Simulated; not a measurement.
# TeIZn, a composed functional: a self-consistent calculation at fixed positions

Program: an electronic-structure code (development build), plane waves with its own PAW datasets. The cell is a known structure type with other elements put in, at an estimated volume. It was generated, and needn't be a real material.

## Input

Lengths are in Å, energies in eV and positions fractional. Keys for the starting density, mixing and convergence are left out.

```yaml
crystal:
  lattice:
    - [4.031592, 0.0, 0.0]
    - [-2.015796, 3.491464, 0.0]
    - [0.0, 0.0, 6.340527]
  atoms:
    - { symbol: Te, position: [0.6667, 0.3333, 0.4227] }
    - { symbol: I, position: [0.3333, 0.6667, 0.7214] }
    - { symbol: Zn, position: [0.0, 0.0, 0.0] }
kpoints:
  mp_grid: { grid: [3, 3, 2], shift: [0, 0, 0] }
magnetization:
  spin_polarized: false
scf:
  occupations: { method: fermi_dirac, width: 0.1183 }
hamiltonian:
  pseudopotentials: { kind: paw }
  xc:
    exchange: pbe
    correlation: pbe
    exx: [{ coeff: 0.254, omega: 1.032 }, { coeff: 0.067 }]
basis:
  ecutwfc: 420
```

## Result

The hybrid ran on the mesh above. Its free energy and density were then corrected to a 5×5×3 mesh, by adding the change that a PBE run showed between the two meshes.

- Free energy: -17817.6379 eV per cell, -5939.2126 eV per atom (its zero depends on the PAW datasets)
- Valence electrons: 45
- k-points at the start of the run: 8
- Spin: not polarised

Electrons near each atom are the smooth valence density's integral over a sphere (radii in Å: Te 1.40, I 1.40, Zn 1.40). The spheres may overlap, only waves up to 11 Å⁻¹ are summed, and the values aren't ionic charges.

| Atom | Electrons |
|---|---|
| Te 1 | 14.02 |
| I 2 | 15.06 |
| Zn 3 | 10.82 |

Long-wave Fourier components of the smooth valence density, as its integral over the cell times exp(-iG·r), in electrons:

| h k l | d, Å | Re | Im |
|---|---|---|---|
| 0 0 1 | 6.340 | -4.09 | 8.00 |
| 0 1 0 | 3.491 | -1.87 | 0.68 |
| 1 0 0 | 3.491 | -1.87 | -0.68 |
| 1 -1 0 | 3.491 | -1.88 | 0.68 |
| 0 0 2 | 3.170 | 4.25 | 4.53 |
| 0 1 1 | 3.058 | 1.01 | 2.92 |
| 0 1 -1 | 3.058 | 26.1 | 8.51 |
| 1 0 1 | 3.058 | 26.1 | -8.51 |
| 1 0 -1 | 3.058 | 1.01 | -2.92 |
| 1 -1 1 | 3.058 | 1.02 | 2.92 |
| 1 -1 -1 | 3.058 | 26.1 | 8.51 |
| 0 1 2 | 2.347 | 16.5 | -11.5 |
| 0 1 -2 | 2.347 | 1.26 | -8.46 |
| 1 0 2 | 2.347 | 1.26 | 8.46 |

This state isn't known to be the ground state.
